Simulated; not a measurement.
# Rh3PrB2, a composed functional: a self-consistent calculation at fixed positions

Program: an electronic-structure code (development build), plane waves with its own PAW datasets. The cell is strained, with displaced atoms. It was generated, and needn't be a real material.

## Input

Lengths are in Å, energies in eV and positions fractional. Keys for the starting density, mixing and convergence are left out.

```yaml
crystal:
  lattice:
    - [2.81191, 4.863701, 0.008774]
    - [-2.734876, 4.819226, -0.050192]
    - [0.033526, -0.013596, 3.147839]
  atoms:
    - { symbol: Rh, position: [0.498522, 0.537247, 0.494553] }
    - { symbol: Rh, position: [0.449543, 0.04339, 0.49377] }
    - { symbol: Rh, position: [0.002548, 0.505649, 0.462339] }
    - { symbol: Pr, position: [0.026774, 0.966826, 0.019456] }
    - { symbol: B, position: [0.325478, 0.355587, 0.039984] }
    - { symbol: B, position: [0.643511, 0.64655, 0.970615] }
kpoints:
  mp_grid: { grid: [4, 4, 6], shift: [0.0, 0.5, 0.5] }
magnetization:
  spin_polarized: false
scf:
  occupations: { method: fermi_dirac }
  lower_state_search: standard
hamiltonian:
  pseudopotentials: { kind: paw }
  xc: { exchange: r2scan, correlation: pbesol }
basis:
  ecutwfc: 500
```

## Result

- Free energy: -26544.6220 eV per cell, -4424.1037 eV per atom (its zero depends on the PAW datasets)
- Energy extrapolated to zero smearing: -26544.4700 eV per cell
- Valence electrons: 70
- k-points at the start of the run: 48
- Spin: not polarised

Electrons near each atom are the smooth valence density's integral over a sphere (radii in Å: Rh 1.40, Pr 1.40, B 1.15). The spheres may overlap, only waves up to 11 Å⁻¹ are summed, and the values aren't ionic charges.

| Atom | Electrons |
|---|---|
| Rh 1 | 16.81 |
| Rh 2 | 16.53 |
| Rh 3 | 16.55 |
| Pr 4 | 10.51 |
| B 5 | 3.02 |
| B 6 | 3.06 |

Long-wave Fourier components of the smooth valence density, as the integral over the cell of the density times exp(-iG·r), in electrons:

| h k l | d, Å | Re | Im |
|---|---|---|---|
| 1 0 0 | 4.846 | -6.86 | -6.56 |
| 1 1 0 | 4.841 | -6.87 | -2.84 |
| 0 1 0 | 4.779 | -8.05 | 1.87 |
| 0 0 1 | 3.147 | -24.4 | -4.31 |
| 2 1 0 | 2.809 | -3.36 | 6.28 |
| 1 -1 0 | 2.773 | -1.81 | -5.01 |
| 1 2 0 | 2.770 | -1.85 | 7.33 |
| 1 0 1 | 2.657 | 12.0 | 0.24 |
| 0 1 -1 | 2.656 | 12.7 | -0.74 |
| 1 1 -1 | 2.649 | 12.8 | 0.35 |
| 1 1 1 | 2.628 | 13.7 | 4.01 |
| 1 0 -1 | 2.622 | 13.1 | 4.48 |
| 0 1 1 | 2.601 | 12.0 | 2.63 |
| 2 0 0 | 2.423 | 27.1 | 3.50 |

This state isn't known to be the ground state. Spin polarisation was switched off, and a magnetic state may lie much lower.
